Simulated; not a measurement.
# Dy2, r2SCAN: a self-consistent calculation at fixed positions

Program: an electronic-structure code (development build), plane waves with its own PAW datasets. The cell is a known structure type with other elements put in, at an estimated volume. It was generated, and needn't be a real material.

## Input

Lengths are in Å, energies in eV and positions fractional. Keys for the starting density, mixing and convergence are left out.

```yaml
crystal:
  lattice:
    - [1.836116, 3.180241, 0.0]
    - [-1.836116, 3.180241, 0.0]
    - [0.0, 0.0, 5.766156]
  atoms:
    - { symbol: Dy, position: [0.33333, 0.33334, 0.25] }
    - { symbol: Dy, position: [0.66666, 0.66667, 0.75] }
kpoints:
  mp_grid: { grid: [6, 6, 3], shift: [0.0, 0.0, 0.5] }
magnetization:
  spin_polarized: false
scf:
  occupations: { method: fermi_dirac, width: 0.011 }
  lower_state_search: standard
hamiltonian:
  pseudopotentials: { kind: paw }
  xc: r2scan
basis:
  ecutwfc: 500
```

## Result

- Free energy: -21226.3782 eV per cell, -10613.1891 eV per atom (its zero depends on the PAW datasets)
- Energy extrapolated to zero smearing: -21226.3708 eV per cell
- Valence electrons: 40
- k-points at the start of the run: 56 (the crystal's symmetry wasn't imposed)
- Spin: not polarised

Electrons near each atom are the smooth valence density's integral over a sphere (radii in Å: Dy 1.40). The spheres may overlap, only waves up to 11 Å⁻¹ are summed, and the values aren't ionic charges.

| Atom | Electrons |
|---|---|
| Dy 1 | 17.80 |
| Dy 2 | 17.80 |

Long-wave Fourier components of the smooth valence density, as its integral over the cell times exp(-iG·r), in electrons:

| h k l | d, Å | Re | Im |
|---|---|---|---|
| 0 1 0 | 3.180 | -13.0 | 0.00 |
| 1 0 0 | 3.180 | -13.0 | 0.00 |
| 1 1 0 | 3.180 | -13.0 | 0.00 |
| 0 0 2 | 2.883 | -24.4 | 0.00 |
| 0 1 1 | 2.785 | -20.7 | 0.00 |
| 0 1 -1 | 2.785 | 20.7 | 0.00 |
| 1 0 1 | 2.785 | -20.7 | 0.00 |
| 1 0 -1 | 2.785 | 20.7 | 0.00 |
| 1 1 1 | 2.785 | 20.7 | 0.00 |
| 1 1 -1 | 2.785 | -20.7 | 0.00 |
| 0 1 2 | 2.136 | 9.47 | 0.00 |
| 0 1 -2 | 2.136 | 9.46 | 0.00 |
| 1 0 2 | 2.136 | 9.48 | 0.00 |
| 1 0 -2 | 2.136 | 9.47 | 0.00 |

This state isn't known to be the ground state.
